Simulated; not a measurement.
# La2Yb, r2SCAN: a self-consistent calculation at fixed positions

Program: an electronic-structure code (development build), plane waves with its own PAW datasets. The cell is a known structure type with other elements put in, at an estimated volume. It was generated, and needn't be a real material.

## Input

Lengths are in Å, energies in eV and positions fractional. Keys for the starting density, mixing and convergence are left out.

```yaml
crystal:
  lattice:
    - [0.0, 3.752912, 0.0]
    - [3.752912, 0.0, 0.0]
    - [1.876456, 1.876456, -6.740408]
  atoms:
    - { symbol: La, position: [0.34, 0.34, 0.32] }
    - { symbol: La, position: [0.66, 0.66, 0.68] }
    - { symbol: Yb, position: [0.0, 0.0, 0.0] }
kpoints:
  mp_grid: { grid: [5, 5, 3], shift: [0.5, 0.5, 0.5] }
magnetization:
  spin_polarized: false
scf:
  occupations: { method: fermi_dirac }
  lower_state_search: standard
hamiltonian:
  pseudopotentials: { kind: paw }
  xc: r2scan
basis:
  ecutwfc: 500
```

## Result

- Free energy: -26335.0828 eV per cell, -8778.3609 eV per atom (its zero depends on the PAW datasets)
- Energy extrapolated to zero smearing: -26335.0231 eV per cell
- Valence electrons: 46
- k-points at the start of the run: 24
- Spin: not polarised

Electrons near each atom are the smooth valence density's integral over a sphere (radii in Å: La 1.40, Yb 1.40). The spheres may overlap, only waves up to 11 Å⁻¹ are summed, and the values aren't ionic charges.

| Atom | Electrons |
|---|---|
| La 1 | 8.33 |
| La 2 | 8.33 |
| Yb 3 | 22.14 |

Long-wave Fourier components of the smooth valence density, as its integral over the cell times exp(-iG·r), in electrons:

| h k l | d, Å | Re | Im |
|---|---|---|---|
| 0 0 1 | 6.740 | 14.4 | 0.00 |
| 0 1 0 | 3.615 | 12.5 | 0.00 |
| 0 1 1 | 3.615 | 12.5 | 0.00 |
| 1 0 0 | 3.615 | 12.5 | 0.00 |
| 1 0 1 | 3.615 | 12.5 | 0.00 |
| 0 0 2 | 3.370 | 11.5 | 0.00 |
| 0 1 2 | 2.881 | 23.2 | 0.00 |
| 0 1 -1 | 2.881 | 23.2 | 0.00 |
| 1 0 2 | 2.881 | 23.2 | 0.00 |
| 1 0 -1 | 2.881 | 23.2 | 0.00 |
| 1 1 1 | 2.654 | 21.4 | 0.00 |
| 1 -1 0 | 2.654 | 21.4 | 0.00 |
| 1 1 0 | 2.469 | 12.1 | 0.00 |
| 1 1 2 | 2.469 | 12.1 | 0.00 |

This state isn't known to be the ground state.
